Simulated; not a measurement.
# NaCrSe2, PBE: a self-consistent calculation at fixed positions

Program: an electronic-structure code (development build), plane waves with its own PAW datasets. The cell is a known structure type with other elements put in, at an estimated volume. It was generated, and needn't be a real material.

## Input

Lengths are in Å, energies in eV and positions fractional. Keys for the starting density, mixing and convergence are left out.

```yaml
crystal:
  lattice:
    - [3.744954, 0.0, 0.0]
    - [-1.872477, 3.243233, 0.0]
    - [-1.872477, 1.081078, 6.797807]
  atoms:
    - { symbol: Na, position: [0.5, 0.5, 0.5] }
    - { symbol: Cr, position: [0.0, 0.0, 0.0] }
    - { symbol: Se, position: [0.2667, 0.7333, 0.8001] }
    - { symbol: Se, position: [0.7333, 0.2667, 0.1999] }
kpoints:
  mp_grid: { grid: [6, 6, 3], shift: [0.5, 0.5, 0.5] }
magnetization:
  spin_polarized: false
scf:
  occupations: { method: gaussian, width: 0.1363 }
  lower_state_search: "off"
hamiltonian:
  pseudopotentials: { kind: paw }
  xc: pbe
basis:
  ecutwfc: 420
```

## Result

- Free energy: -15804.1199 eV per cell, -3951.0300 eV per atom (its zero depends on the PAW datasets)
- Energy extrapolated to zero smearing: -15804.0785 eV per cell
- Valence electrons: 55
- k-points at the start of the run: 33
- Spin: not polarised

Electrons near each atom are the smooth valence density's integral over a sphere (radii in Å: Na 1.40, Cr 1.40, Se 1.40). The spheres may overlap, only waves up to 11 Å⁻¹ are summed, and the values aren't ionic charges.

| Atom | Electrons |
|---|---|
| Na 1 | 8.30 |
| Cr 2 | 13.27 |
| Se 3 | 15.09 |
| Se 4 | 15.09 |

Long-wave Fourier components of the smooth valence density, as its integral over the cell times exp(-iG·r), in electrons:

| h k l | d, Å | Re | Im |
|---|---|---|---|
| 0 0 1 | 6.798 | 13.6 | 0.00 |
| 0 0 2 | 3.399 | -2.05 | 0.00 |
| 1 0 0 | 3.203 | 0.58 | 0.00 |
| 1 -1 -1 | 3.203 | 0.58 | 0.00 |
| 0 1 0 | 3.203 | 0.58 | 0.00 |
| 0 1 1 | 3.091 | -5.49 | 0.00 |
| 1 0 -1 | 3.091 | -5.49 | 0.00 |
| 1 -1 0 | 3.091 | -5.49 | 0.00 |
| 0 1 -1 | 2.736 | 33.8 | 0.00 |
| 1 0 1 | 2.736 | 33.8 | 0.00 |
| 1 -1 -2 | 2.736 | 33.8 | 0.00 |
| 0 1 2 | 2.538 | -7.55 | 0.00 |
| 1 0 -2 | 2.538 | -7.55 | 0.00 |
| 1 -1 1 | 2.538 | -7.55 | 0.00 |

This state isn't known to be the ground state.
